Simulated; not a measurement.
# S6Cl2Ag2P4, revPBE: a self-consistent calculation at fixed positions

Program: an electronic-structure code (development build), plane waves with its own PAW datasets. The cell is a known structure type with other elements put in, then strained and with its atoms displaced. It was generated, and needn't be a real material.

## Input

Lengths are in Å, energies in eV and positions fractional. Keys for the starting density, mixing and convergence are left out.

```yaml
crystal:
  lattice:
    - [7.247726, 0.036798, 0.063942]
    - [0.018952, 3.651129, -0.015323]
    - [-2.391066, -0.052863, 9.59239]
  atoms:
    - { symbol: S, position: [0.089695, 0.234568, 0.186596] }
    - { symbol: S, position: [0.943384, 0.755599, 0.837918] }
    - { symbol: S, position: [0.164516, 0.272715, 0.664894] }
    - { symbol: S, position: [0.812002, 0.791738, 0.350285] }
    - { symbol: Cl, position: [0.594261, 0.309076, 0.900178] }
    - { symbol: Cl, position: [0.458771, 0.796276, 0.108851] }
    - { symbol: Ag, position: [0.002545, 0.203478, 0.403899] }
    - { symbol: Ag, position: [0.937785, 0.706291, 0.582917] }
    - { symbol: S, position: [0.708396, 0.255559, 0.596903] }
    - { symbol: S, position: [0.304883, 0.767056, 0.42776] }
    - { symbol: P, position: [0.526602, 0.332844, 0.373041] }
    - { symbol: P, position: [0.459892, 0.716932, 0.62985] }
    - { symbol: P, position: [0.147538, 0.220913, 0.931031] }
    - { symbol: P, position: [0.820848, 0.674308, 0.079337] }
kpoints:
  mp_grid: { grid: [3, 5, 2], shift: [0.0, 0.0, 0.5] }
magnetization:
  spin_polarized: false
scf:
  occupations: { method: fermi_dirac, width: 0.02 }
  lower_state_search: "off"
hamiltonian:
  pseudopotentials: { kind: paw }
  xc: revpbe
basis:
  ecutwfc: 420
```

## Result

- Free energy: -25809.2988 eV per cell, -1843.5213 eV per atom (its zero depends on the PAW datasets)
- Energy extrapolated to zero smearing: -25809.2979 eV per cell
- Valence electrons: 108
- k-points at the start of the run: 15
- Spin: not polarised

Electrons near each atom are the smooth valence density's integral over a sphere (radii in Å: S 1.32, Cl 1.28, Ag 1.40, P 1.39). The spheres may overlap, only waves up to 11 Å⁻¹ are summed, and the values aren't ionic charges.

| Atom | Electrons |
|---|---|
| S 1 | 5.20 |
| S 2 | 5.25 |
| S 3 | 5.36 |
| S 4 | 5.80 |
| Cl 5 | 6.14 |
| Cl 6 | 6.13 |
| Ag 7 | 18.68 |
| Ag 8 | 18.62 |
| S 9 | 5.39 |
| S 10 | 5.48 |
| P 11 | 4.13 |
| P 12 | 4.36 |
| P 13 | 4.06 |
| P 14 | 3.87 |

Long-wave Fourier components of the smooth valence density, as its integral over the cell times exp(-iG·r), in electrons:

| h k l | d, Å | Re | Im |
|---|---|---|---|
| 0 0 1 | 9.613 | -28.9 | -1.14 |
| 1 0 0 | 7.048 | 29.2 | 7.79 |
| 1 0 -1 | 6.446 | -20.0 | -3.68 |
| 1 0 1 | 5.141 | -26.4 | -4.01 |
| 0 0 2 | 4.806 | 15.7 | 1.07 |
| 1 0 -2 | 4.488 | 4.55 | 0.29 |
| 0 1 0 | 3.651 | -1.22 | 0.17 |
| 1 0 2 | 3.599 | 6.76 | 6.66 |
| 2 0 -1 | 3.590 | -12.6 | -7.54 |
| 2 0 0 | 3.524 | 25.9 | 6.53 |
| 0 1 -1 | 3.423 | 7.53 | 5.03 |
| 0 1 1 | 3.403 | -7.62 | -7.22 |
| 1 1 0 | 3.252 | -4.49 | -5.41 |
| 1 -1 0 | 3.231 | 8.51 | -0.55 |

This state isn't known to be the ground state.
